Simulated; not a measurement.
# Se2B6Ce, a composed functional: a self-consistent calculation at fixed positions

Program: an electronic-structure code (development build), plane waves with its own PAW datasets. The cell is a known structure type with other elements put in, then strained and with its atoms displaced. It was generated, and needn't be a real material.

## Input

Lengths are in Å, energies in eV and positions fractional. Keys for the starting density, mixing and convergence are left out.

```yaml
crystal:
  lattice:
    - [-0.050487, 0.014095, 3.410631]
    - [3.622861, -4.665009, 1.633034]
    - [3.508098, 4.534684, -1.739803]
  atoms:
    - { symbol: Se, position: [0.164705, 0.840371, 0.150613] }
    - { symbol: Se, position: [0.849484, 0.165065, 0.866874] }
    - { symbol: B, position: [0.336975, 0.895681, 0.543356] }
    - { symbol: B, position: [0.63748, 0.133407, 0.483774] }
    - { symbol: B, position: [0.722186, 0.520765, 0.876563] }
    - { symbol: B, position: [0.398731, 0.400911, 0.082531] }
    - { symbol: B, position: [0.489718, 0.874408, 0.883314] }
    - { symbol: B, position: [0.485519, 0.118399, 0.11566] }
    - { symbol: Ce, position: [0.971244, 0.539352, 0.492669] }
kpoints:
  mp_grid: { grid: [6, 3, 3], shift: [0.5, 0.5, 0.0] }
magnetization:
  spin_polarized: false
scf:
  occupations: { method: fermi_dirac, width: 0.0107 }
  lower_state_search: standard
hamiltonian:
  pseudopotentials: { kind: paw }
  xc: { exchange: r2scan, correlation: pbesol }
basis:
  ecutwfc: 500
```

## Result

- Free energy: -18499.7965 eV per cell, -2055.5329 eV per atom (its zero depends on the PAW datasets)
- Energy extrapolated to zero smearing: -18499.7959 eV per cell
- Valence electrons: 62
- k-points at the start of the run: 27
- Spin: not polarised

Electrons near each atom are the smooth valence density's integral over a sphere (radii in Å: Se 1.40, B 1.15, Ce 1.40). The spheres may overlap, only waves up to 11 Å⁻¹ are summed, and the values aren't ionic charges.

| Atom | Electrons |
|---|---|
| Se 1 | 15.18 |
| Se 2 | 15.44 |
| B 3 | 2.70 |
| B 4 | 2.56 |
| B 5 | 2.61 |
| B 6 | 2.80 |
| B 7 | 2.96 |
| B 8 | 3.16 |
| Ce 9 | 9.38 |

Long-wave Fourier components of the smooth valence density, as its integral over the cell times exp(-iG·r), in electrons:

| h k l | d, Å | Re | Im |
|---|---|---|---|
| 0 1 0 | 5.736 | 8.74 | 0.66 |
| 0 0 1 | 5.540 | 11.4 | -0.48 |
| 0 1 -1 | 4.604 | -1.96 | -2.73 |
| 0 1 1 | 3.563 | 23.7 | -3.58 |
| 1 0 0 | 3.205 | 10.9 | 0.53 |
| 1 1 -1 | 3.190 | 13.2 | -0.54 |
| 1 0 -1 | 3.111 | 16.6 | -0.61 |
| 1 1 0 | 3.041 | 16.1 | -1.32 |
| 0 2 0 | 2.868 | -3.90 | -0.83 |
| 0 2 -1 | 2.857 | -21.5 | 1.88 |
| 0 1 -2 | 2.783 | -19.8 | -0.39 |
| 0 0 2 | 2.770 | 2.64 | 0.49 |
| 1 -1 0 | 2.605 | -13.6 | -2.69 |
| 1 1 -2 | 2.551 | -10.2 | 1.01 |

This state isn't known to be the ground state.
